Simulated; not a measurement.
# Co4Rh4P4, r2SCAN: a self-consistent calculation at fixed positions

Program: an electronic-structure code (development build), plane waves with its own PAW datasets. The cell is a known structure type with other elements put in, then strained and with its atoms displaced. It was generated, and needn't be a real material.

## Input

Lengths are in Å, energies in eV and positions fractional. Keys for the starting density, mixing and convergence are left out.

```yaml
crystal:
  lattice:
    - [5.789526, -0.101718, 0.112517]
    - [-0.064386, 3.682662, 0.066045]
    - [0.13364, 0.123926, 6.893455]
  atoms:
    - { symbol: Co, position: [0.859871, 0.256979, 0.06139] }
    - { symbol: Co, position: [0.647266, 0.753131, 0.549435] }
    - { symbol: Co, position: [0.359445, 0.235491, 0.442699] }
    - { symbol: Co, position: [0.139473, 0.760319, 0.938224] }
    - { symbol: Rh, position: [0.966834, 0.241123, 0.677624] }
    - { symbol: Rh, position: [0.530019, 0.747887, 0.178488] }
    - { symbol: Rh, position: [0.471726, 0.237808, 0.827279] }
    - { symbol: Rh, position: [0.027964, 0.74996, 0.326666] }
    - { symbol: P, position: [0.239801, 0.254769, 0.117342] }
    - { symbol: P, position: [0.252415, 0.759996, 0.6217] }
    - { symbol: P, position: [0.743625, 0.256312, 0.385053] }
    - { symbol: P, position: [0.757692, 0.752586, 0.880055] }
kpoints:
  mp_grid: { grid: [3, 5, 3], shift: [0.0, 0.0, 0.5] }
magnetization:
  spin_polarized: false
scf:
  occupations: { method: cold, width: 0.0225 }
  lower_state_search: "off"
hamiltonian:
  pseudopotentials: { kind: paw }
  xc: r2scan
basis:
  ecutwfc: 500
```

## Result

- Free energy: -49229.8976 eV per cell, -4102.4915 eV per atom (its zero depends on the PAW datasets)
- Energy extrapolated to zero smearing: -49229.8975 eV per cell
- Valence electrons: 156
- k-points at the start of the run: 23
- Spin: not polarised

Electrons near each atom are the smooth valence density's integral over a sphere (radii in Å: Co 1.39, Rh 1.40, P 1.39). The spheres may overlap, only waves up to 11 Å⁻¹ are summed, and the values aren't ionic charges.

| Atom | Electrons |
|---|---|
| Co 1 | 17.28 |
| Co 2 | 17.33 |
| Co 3 | 17.30 |
| Co 4 | 17.32 |
| Rh 5 | 16.46 |
| Rh 6 | 16.40 |
| Rh 7 | 16.41 |
| Rh 8 | 16.44 |
| P 9 | 5.17 |
| P 10 | 5.20 |
| P 11 | 5.30 |
| P 12 | 5.16 |

Long-wave Fourier components of the smooth valence density, as its integral over the cell times exp(-iG·r), in electrons:

| h k l | d, Å | Re | Im |
|---|---|---|---|
| 0 0 1 | 6.886 | -0.61 | -0.60 |
| 1 0 0 | 5.784 | 0.79 | 1.09 |
| 1 0 1 | 4.518 | 11.5 | 0.15 |
| 1 0 -1 | 4.344 | 10.0 | -1.69 |
| 0 1 0 | 3.679 | 3.35 | 0.09 |
| 0 0 2 | 3.443 | 13.0 | 1.99 |
| 0 1 1 | 3.296 | 15.6 | 1.03 |
| 0 1 -1 | 3.196 | -17.6 | -2.77 |
| 1 -1 0 | 3.156 | -0.63 | -2.50 |
| 1 1 0 | 3.055 | -1.03 | -1.41 |
| 1 0 2 | 3.012 | 24.8 | -0.43 |
| 1 0 -2 | 2.908 | -26.0 | 1.49 |
| 2 0 0 | 2.892 | 22.0 | 0.52 |
| 1 -1 -1 | 2.880 | -28.1 | 0.54 |

This state isn't known to be the ground state.
